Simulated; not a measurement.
# Ru4La2, PBE: a self-consistent calculation at fixed positions

Program: an electronic-structure code (development build), plane waves with its own PAW datasets. The cell is strained, with displaced atoms. It was generated, and needn't be a real material.

## Input

Lengths are in Å, energies in eV and positions fractional. Keys for the starting density, mixing and convergence are left out.

```yaml
crystal:
  lattice:
    - [-0.000595, 3.88631, 3.916858]
    - [3.863977, 0.034177, 3.882086]
    - [3.897225, 3.884785, 0.000929]
  atoms:
    - { symbol: Ru, position: [0.616067, 0.629632, 0.623684] }
    - { symbol: Ru, position: [0.131491, 0.614994, 0.618241] }
    - { symbol: Ru, position: [0.623838, 0.621873, 0.123509] }
    - { symbol: Ru, position: [0.639932, 0.12512, 0.615364] }
    - { symbol: La, position: [0.012684, 0.990798, 0.988767] }
    - { symbol: La, position: [0.25008, 0.236017, 0.255864] }
kpoints:
  mp_grid: { grid: [4, 4, 4], shift: [0.0, 0.0, 0.5] }
magnetization:
  spin_polarized: false
scf:
  occupations: { method: fermi_dirac }
  lower_state_search: "off"
hamiltonian:
  pseudopotentials: { kind: paw }
  xc: pbe
basis:
  ecutwfc: 420
```

## Result

- Free energy: -36015.5408 eV per cell, -6002.5901 eV per atom (its zero depends on the PAW datasets)
- Energy extrapolated to zero smearing: -36015.3976 eV per cell
- Valence electrons: 86
- k-points at the start of the run: 32
- Spin: not polarised

Electrons near each atom are the smooth valence density's integral over a sphere (radii in Å: Ru 1.40, La 1.40). The spheres may overlap, only waves up to 11 Å⁻¹ are summed, and the values aren't ionic charges.

| Atom | Electrons |
|---|---|
| Ru 1 | 15.12 |
| Ru 2 | 15.12 |
| Ru 3 | 15.11 |
| Ru 4 | 15.12 |
| La 5 | 8.37 |
| La 6 | 8.37 |

Long-wave Fourier components of the smooth valence density, as its integral over the cell times exp(-iG·r), in electrons:

| h k l | d, Å | Re | Im |
|---|---|---|---|
| 1 0 0 | 4.497 | -11.2 | 10.4 |
| 1 1 1 | 4.497 | -11.1 | -11.0 |
| 0 0 1 | 4.495 | -12.3 | 10.6 |
| 0 1 0 | 4.444 | -11.0 | 11.0 |
| 1 1 0 | 3.899 | 1.51 | -0.70 |
| 0 1 1 | 3.881 | -0.09 | 0.49 |
| 1 0 1 | 3.868 | 0.15 | 0.20 |
| 1 0 -1 | 2.763 | 6.60 | -0.57 |
| 2 1 1 | 2.759 | 6.65 | -1.70 |
| 1 1 2 | 2.751 | 6.61 | 0.84 |
| 1 2 1 | 2.739 | 6.47 | 2.69 |
| 0 1 -1 | 2.733 | 6.56 | 0.67 |
| 1 -1 0 | 2.728 | 6.54 | 1.62 |
| 2 1 0 | 2.358 | 11.2 | 14.2 |

This state isn't known to be the ground state.
